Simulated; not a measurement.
# Ba4Cd2Sb4, r2SCAN: a self-consistent calculation at fixed positions

Program: an electronic-structure code (development build), plane waves with its own PAW datasets. The cell is a known structure type with other elements put in, at an estimated volume. It was generated, and needn't be a real material.

## Input

Lengths are in Å, energies in eV and positions fractional. Keys for the starting density, mixing and convergence are left out.

```yaml
crystal:
  lattice:
    - [4.694506, 0.0, 0.0]
    - [2.347253, -8.896222, 0.0]
    - [0.0, 0.0, -8.231997]
  atoms:
    - { symbol: Ba, position: [0.29573, 0.40854, 0.3946] }
    - { symbol: Ba, position: [0.70427, 0.59146, 0.8946] }
    - { symbol: Ba, position: [0.46203, 0.07594, 0.72941] }
    - { symbol: Ba, position: [0.53797, 0.92406, 0.22941] }
    - { symbol: Cd, position: [0.09416, 0.81168, 0.58027] }
    - { symbol: Cd, position: [0.90584, 0.18832, 0.08027] }
    - { symbol: Sb, position: [0.06019, 0.87962, 0.92981] }
    - { symbol: Sb, position: [0.93981, 0.12038, 0.42981] }
    - { symbol: Sb, position: [0.329, 0.342, 0.99993] }
    - { symbol: Sb, position: [0.671, 0.658, 0.49993] }
kpoints:
  mp_grid: { grid: [4, 2, 3], shift: [0.0, 0.0, 0.5] }
magnetization:
  spin_polarized: false
scf:
  occupations: { method: fermi_dirac }
  lower_state_search: "off"
hamiltonian:
  pseudopotentials: { kind: paw }
  xc: r2scan
basis:
  ecutwfc: 500
```

## Result

- Free energy: -66400.8789 eV per cell, -6640.0879 eV per atom (its zero depends on the PAW datasets)
- Energy extrapolated to zero smearing: -66400.8776 eV per cell
- Valence electrons: 140
- k-points at the start of the run: 12
- Spin: not polarised

Electrons near each atom are the smooth valence density's integral over a sphere (radii in Å: Ba 1.40, Cd 1.40, Sb 1.40). The spheres may overlap, only waves up to 11 Å⁻¹ are summed, and the values aren't ionic charges.

| Atom | Electrons |
|---|---|
| Ba 1 | 7.38 |
| Ba 2 | 7.38 |
| Ba 3 | 7.42 |
| Ba 4 | 7.42 |
| Cd 5 | 18.79 |
| Cd 6 | 18.79 |
| Sb 7 | 13.28 |
| Sb 8 | 13.28 |
| Sb 9 | 13.31 |
| Sb 10 | 13.31 |

Long-wave Fourier components of the smooth valence density, as the integral over the cell of the density times exp(-iG·r), in electrons:

| h k l | d, Å | Re | Im |
|---|---|---|---|
| 0 1 0 | 8.896 | 20.3 | 0.00 |
| 0 1 1 | 6.042 | -21.9 | -27.5 |
| 0 1 -1 | 6.042 | 21.9 | -27.5 |
| 1 0 0 | 4.539 | 23.2 | 0.00 |
| 1 1 0 | 4.539 | 23.2 | 0.00 |
| 0 2 0 | 4.448 | -20.0 | 0.00 |
| 0 0 2 | 4.116 | 45.9 | -1.92 |
| 1 0 1 | 3.975 | 8.22 | -3.32 |
| 1 0 -1 | 3.975 | -8.22 | -3.32 |
| 1 1 1 | 3.975 | -8.22 | 3.32 |
| 1 1 -1 | 3.975 | 8.22 | 3.32 |
| 0 2 1 | 3.913 | -5.98 | 14.3 |
| 0 2 -1 | 3.913 | 5.98 | 14.3 |
| 0 1 2 | 3.736 | -5.78 | -7.79 |

This state isn't known to be the ground state.
